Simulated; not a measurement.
# Cl8Pd2Ag4Ge, a composed functional: a self-consistent calculation at fixed positions

Program: an electronic-structure code (development build), plane waves with its own PAW datasets. The cell is a crystal's, with a point defect. It was generated, and needn't be a real material.

## Input

Lengths are in Å, energies in eV and positions fractional. Keys for the starting density, mixing and convergence are left out.

```yaml
crystal:
  lattice:
    - [5.123336, 4.136075, -0.061864]
    - [5.086532, -4.089958, -0.057436]
    - [0.095531, 0.004443, -8.267125]
  atoms:
    - { symbol: Cl, position: [0.772254, 0.79531, 0.016721] }
    - { symbol: Cl, position: [0.708206, 0.740736, 0.507596] }
    - { symbol: Cl, position: [0.240907, 0.23945, 0.016432] }
    - { symbol: Cl, position: [0.26923, 0.266578, 0.493299] }
    - { symbol: Pd, position: [0.982561, 0.997662, 0.97857] }
    - { symbol: Pd, position: [0.482099, 0.506972, 0.496638] }
    - { symbol: Ag, position: [0.994666, 0.47152, 0.750513] }
    - { symbol: Ag, position: [0.503217, 0.956461, 0.229015] }
    - { symbol: Ag, position: [0.022353, 0.465083, 0.248248] }
    - { symbol: Ag, position: [0.500919, 0.01641, 0.786909] }
    - { symbol: Cl, position: [0.818446, 0.166202, 0.815115] }
    - { symbol: Cl, position: [0.676009, 0.306902, 0.292249] }
    - { symbol: Cl, position: [0.208924, 0.822863, 0.216177] }
    - { symbol: Cl, position: [0.312038, 0.696949, 0.70314] }
    - { symbol: Ge, position: [0.157209, 0.905275, 0.480138] }
kpoints:
  mp_grid: { grid: [3, 3, 2], shift: [0.5, 0.0, 0.5] }
magnetization:
  spin_polarized: false
scf:
  occupations: { method: gaussian, width: 0.0117 }
  lower_state_search: "off"
hamiltonian:
  pseudopotentials: { kind: paw }
  xc: { exchange: { rpbe: 0.55, b88: 0.45 }, correlation: pbe }
total_charge: 2
basis:
  ecutwfc: 420
```

## Result

- Free energy: -57368.5060 eV per cell, -3824.5671 eV per atom (its zero depends on the PAW datasets)
- Energy extrapolated to zero smearing: -57368.5060 eV per cell
- Valence electrons: 180
- k-points at the start of the run: 9
- Spin: not polarised

Electrons near each atom are the smooth valence density's integral over a sphere (radii in Å: Cl 1.28, Pd 1.40, Ag 1.40, Ge 1.40). The spheres may overlap, only waves up to 11 Å⁻¹ are summed, and the values aren't ionic charges.

| Atom | Electrons |
|---|---|
| Cl 1 | 6.33 |
| Cl 2 | 6.15 |
| Cl 3 | 6.14 |
| Cl 4 | 6.21 |
| Pd 5 | 17.80 |
| Pd 6 | 17.35 |
| Ag 7 | 17.76 |
| Ag 8 | 17.96 |
| Ag 9 | 17.77 |
| Ag 10 | 17.83 |
| Cl 11 | 6.70 |
| Cl 12 | 6.16 |
| Cl 13 | 6.32 |
| Cl 14 | 6.27 |
| Ge 15 | 12.56 |

Long-wave Fourier components of the smooth valence density, as its integral over the cell times exp(-iG·r), in electrons:

| h k l | d, Å | Re | Im |
|---|---|---|---|
| 0 0 1 | 8.265 | -6.00 | -1.80 |
| 1 0 0 | 6.433 | 4.57 | -12.4 |
| 0 1 0 | 6.377 | 12.9 | 3.87 |
| 1 0 1 | 5.115 | 18.8 | 17.2 |
| 1 1 0 | 5.104 | -22.0 | -7.79 |
| 0 1 1 | 5.083 | 36.1 | -6.73 |
| 1 0 -1 | 5.039 | 28.1 | 11.2 |
| 0 1 -1 | 5.016 | 26.4 | -9.56 |
| 1 1 1 | 4.388 | -20.4 | 7.94 |
| 1 1 -1 | 4.298 | -11.2 | 5.57 |
| 0 0 2 | 4.133 | -16.8 | 8.93 |
| 1 -1 0 | 4.113 | -24.8 | 4.95 |
| 1 -1 1 | 3.684 | -10.0 | 10.7 |
| 1 -1 -1 | 3.681 | -0.06 | 10.2 |

This state isn't known to be the ground state.
